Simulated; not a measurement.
# Pt16Bi16Pd, a composed functional: a self-consistent calculation at fixed positions

Program: an electronic-structure code (development build), plane waves with its own PAW datasets. The cell is a crystal's, with a point defect. It was generated, and needn't be a real material.

## Input

Lengths are in Å, energies in eV and positions fractional. Keys for the starting density, mixing and convergence are left out.

```yaml
crystal:
  lattice:
    - [8.722564, 0.061636, -0.011947]
    - [-4.315504, 7.488967, 5.51365]
    - [4.300304, -7.507146, 5.526451]
  atoms:
    - { symbol: Pt, position: [0.00582, 0.999339, 0.996045] }
    - { symbol: Pt, position: [0.001538, 0.5028, 0.500057] }
    - { symbol: Pt, position: [0.999661, 0.752414, 0.254605] }
    - { symbol: Pt, position: [0.994661, 0.248529, 0.747578] }
    - { symbol: Pt, position: [0.496102, 0.995361, 0.999199] }
    - { symbol: Pt, position: [0.49613, 0.502474, 0.503305] }
    - { symbol: Pt, position: [0.499343, 0.752895, 0.252322] }
    - { symbol: Pt, position: [0.495814, 0.24768, 0.753653] }
    - { symbol: Pt, position: [0.000834, 0.250782, 0.251615] }
    - { symbol: Pt, position: [0.994984, 0.75081, 0.757643] }
    - { symbol: Pt, position: [0.998581, 0.494663, 0.003057] }
    - { symbol: Pt, position: [0.99718, 0.001835, 0.504163] }
    - { symbol: Pt, position: [0.503471, 0.254844, 0.253628] }
    - { symbol: Pt, position: [0.497784, 0.745956, 0.749769] }
    - { symbol: Pt, position: [0.50005, 0.498277, 0.997183] }
    - { symbol: Pt, position: [0.498316, 0.002158, 0.501502] }
    - { symbol: Bi, position: [0.167304, 0.789467, 0.455268] }
    - { symbol: Bi, position: [0.168365, 0.29049, 0.959704] }
    - { symbol: Bi, position: [0.167448, 0.039429, 0.208053] }
    - { symbol: Bi, position: [0.163543, 0.541903, 0.709974] }
    - { symbol: Bi, position: [0.662772, 0.792274, 0.458213] }
    - { symbol: Bi, position: [0.670941, 0.295954, 0.953101] }
    - { symbol: Bi, position: [0.667854, 0.045092, 0.202696] }
    - { symbol: Bi, position: [0.667027, 0.542806, 0.71148] }
    - { symbol: Bi, position: [0.330866, 0.46048, 0.290597] }
    - { symbol: Bi, position: [0.332971, 0.954589, 0.78392] }
    - { symbol: Bi, position: [0.332818, 0.707533, 0.040366] }
    - { symbol: Bi, position: [0.335694, 0.20847, 0.540232] }
    - { symbol: Bi, position: [0.833989, 0.454982, 0.283404] }
    - { symbol: Bi, position: [0.835706, 0.950311, 0.787471] }
    - { symbol: Bi, position: [0.82446, 0.706521, 0.03803] }
    - { symbol: Bi, position: [0.83289, 0.204597, 0.537724] }
    - { symbol: Pd, position: [0.838747, 0.439252, 0.757386] }
kpoints:
  mp_grid: { grid: [3, 2, 2], shift: [0.0, 0.5, 0.0] }
magnetization:
  spin_polarized: false
scf:
  occupations: { method: fermi_dirac, width: 0.1389 }
  lower_state_search: "off"
hamiltonian:
  pseudopotentials: { kind: paw }
  xc: { exchange: r2scan, correlation: pbe }
basis:
  ecutwfc: 500
```

## Result

- Free energy: -406098.2175 eV per cell, -12306.0066 eV per atom (its zero depends on the PAW datasets)
- Energy extrapolated to zero smearing: -406097.7466 eV per cell
- Valence electrons: 546
- k-points at the start of the run: 6
- Spin: not polarised

Electrons near each atom are the smooth valence density's integral over a sphere (radii in Å: Pt 1.40, Bi 1.40, Pd 1.40). The spheres may overlap, only waves up to 11 Å⁻¹ are summed, and the values aren't ionic charges.

| Atom | Electrons |
|---|---|
| Pt 1 | 17.10 |
| Pt 2 | 17.15 |
| Pt 3 | 17.07 |
| Pt 4 | 17.14 |
| Pt 5 | 17.06 |
| Pt 6 | 17.08 |
| Pt 7 | 17.09 |
| Pt 8 | 17.15 |
| Pt 9 | 17.09 |
| Pt 10 | 17.17 |
| Pt 11 | 17.11 |
| Pt 12 | 17.10 |
| Pt 13 | 17.08 |
| Pt 14 | 17.11 |
| Pt 15 | 17.14 |
| Pt 16 | 17.11 |
| Bi 17 | 12.84 |
| Bi 18 | 12.84 |
| Bi 19 | 12.83 |
| Bi 20 | 12.97 |
| Bi 21 | 12.84 |
| Bi 22 | 12.94 |
| Bi 23 | 12.83 |
| Bi 24 | 13.00 |
| Bi 25 | 12.84 |
| Bi 26 | 12.85 |
| Bi 27 | 12.84 |
| Bi 28 | 12.83 |
| Bi 29 | 12.85 |
| Bi 30 | 12.84 |
| Bi 31 | 12.86 |
| Bi 32 | 12.96 |
| Pd 33 | 18.00 |

Long-wave Fourier components of the smooth valence density, as its integral over the cell times exp(-iG·r), in electrons:

| h k l | d, Å | Re | Im |
|---|---|---|---|
| 0 0 1 | 8.917 | 1.05 | 18.7 |
| 0 1 0 | 8.889 | -16.3 | -5.37 |
| 1 0 0 | 7.594 | 8.57 | 13.8 |
| 0 1 -1 | 7.528 | -7.56 | 14.5 |
| 1 -1 1 | 7.501 | 11.4 | -13.1 |
| 1 -1 0 | 6.853 | -13.0 | -9.08 |
| 1 0 1 | 6.835 | -14.0 | 9.86 |
| 0 1 1 | 5.520 | 1.68 | -14.0 |
| 1 0 -1 | 5.101 | 14.6 | -6.09 |
| 1 1 0 | 5.083 | -1.50 | -17.0 |
| 1 -1 2 | 5.038 | 17.5 | 11.4 |
| 1 -2 1 | 5.035 | -1.65 | 14.5 |
| 0 1 -2 | 4.574 | 15.6 | 7.35 |
| 0 2 -1 | 4.563 | 9.49 | -6.59 |

This state isn't known to be the ground state.
